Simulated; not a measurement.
# SnSe4Cu2Zn, PBE: a self-consistent calculation at fixed positions

Program: an electronic-structure code (development build), plane waves with its own PAW datasets. The cell is a slab in vacuum. It was generated, and needn't be a real material.

## Input

Lengths are in Å, energies in eV and positions fractional. Keys for the starting density, mixing and convergence are left out.

```yaml
crystal:
  lattice:
    - [7.023319, 0.0, 0.0]
    - [-0.159265, -8.049362, 0.0]
    - [0.0, 0.0, 12.895049]
  atoms:
    - { symbol: Sn, position: [0.136503, 0.341995, 0.108646] }
    - { symbol: Se, position: [0.469076, 0.303345, 0.167374] }
    - { symbol: Se, position: [0.993604, 0.571943, 0.166486] }
    - { symbol: Se, position: [0.487127, 0.801894, 0.163203] }
    - { symbol: Se, position: [0.952707, 0.049177, 0.150612] }
    - { symbol: Cu, position: [0.658629, 0.077168, 0.096661] }
    - { symbol: Cu, position: [0.620096, 0.572308, 0.103997] }
    - { symbol: Zn, position: [0.120162, 0.813925, 0.101542] }
kpoints:
  mp_grid: { grid: [3, 3, 1], shift: [0.0, 0.5, 0.0] }
magnetization:
  spin_polarized: false
scf:
  occupations: { method: fermi_dirac }
  lower_state_search: "off"
hamiltonian:
  pseudopotentials: { kind: paw }
  xc: pbe
basis:
  ecutwfc: 420
```

## Result

- Free energy: -44468.6812 eV per cell, -5558.5851 eV per atom (its zero depends on the PAW datasets)
- Energy extrapolated to zero smearing: -44468.5956 eV per cell
- Valence electrons: 128
- k-points at the start of the run: 5
- Spin: not polarised

Electrons near each atom are the smooth valence density's integral over a sphere (radii in Å: Sn 1.40, Se 1.40, Cu 1.40, Zn 1.40). The spheres may overlap, only waves up to 11 Å⁻¹ are summed, and the values aren't ionic charges.

| Atom | Electrons |
|---|---|
| Sn 1 | 12.40 |
| Se 2 | 15.02 |
| Se 3 | 15.25 |
| Se 4 | 14.97 |
| Se 5 | 15.11 |
| Cu 6 | 18.47 |
| Cu 7 | 18.38 |
| Zn 8 | 11.25 |

Long-wave Fourier components of the smooth valence density, as its integral over the cell times exp(-iG·r), in electrons:

| h k l | d, Å | Re | Im |
|---|---|---|---|
| 0 0 1 | 12.895 | 82.6 | -90.6 |
| 0 1 0 | 8.049 | -2.03 | 1.36 |
| 1 0 0 | 7.022 | -7.33 | 11.4 |
| 0 1 1 | 6.828 | 1.57 | 3.11 |
| 0 1 -1 | 6.828 | -1.29 | -2.11 |
| 0 0 2 | 6.447 | -9.58 | -108 |
| 1 0 1 | 6.167 | 1.17 | 14.4 |
| 1 0 -1 | 6.167 | -11.3 | 4.86 |
| 1 -1 0 | 5.344 | 1.70 | 6.72 |
| 1 1 0 | 5.240 | 2.66 | 9.24 |
| 0 1 2 | 5.032 | 4.87 | -0.09 |
| 0 1 -2 | 5.032 | 2.10 | -2.15 |
| 1 -1 1 | 4.937 | 5.34 | 4.15 |
| 1 -1 -1 | 4.937 | -2.47 | 6.68 |

This state isn't known to be the ground state.
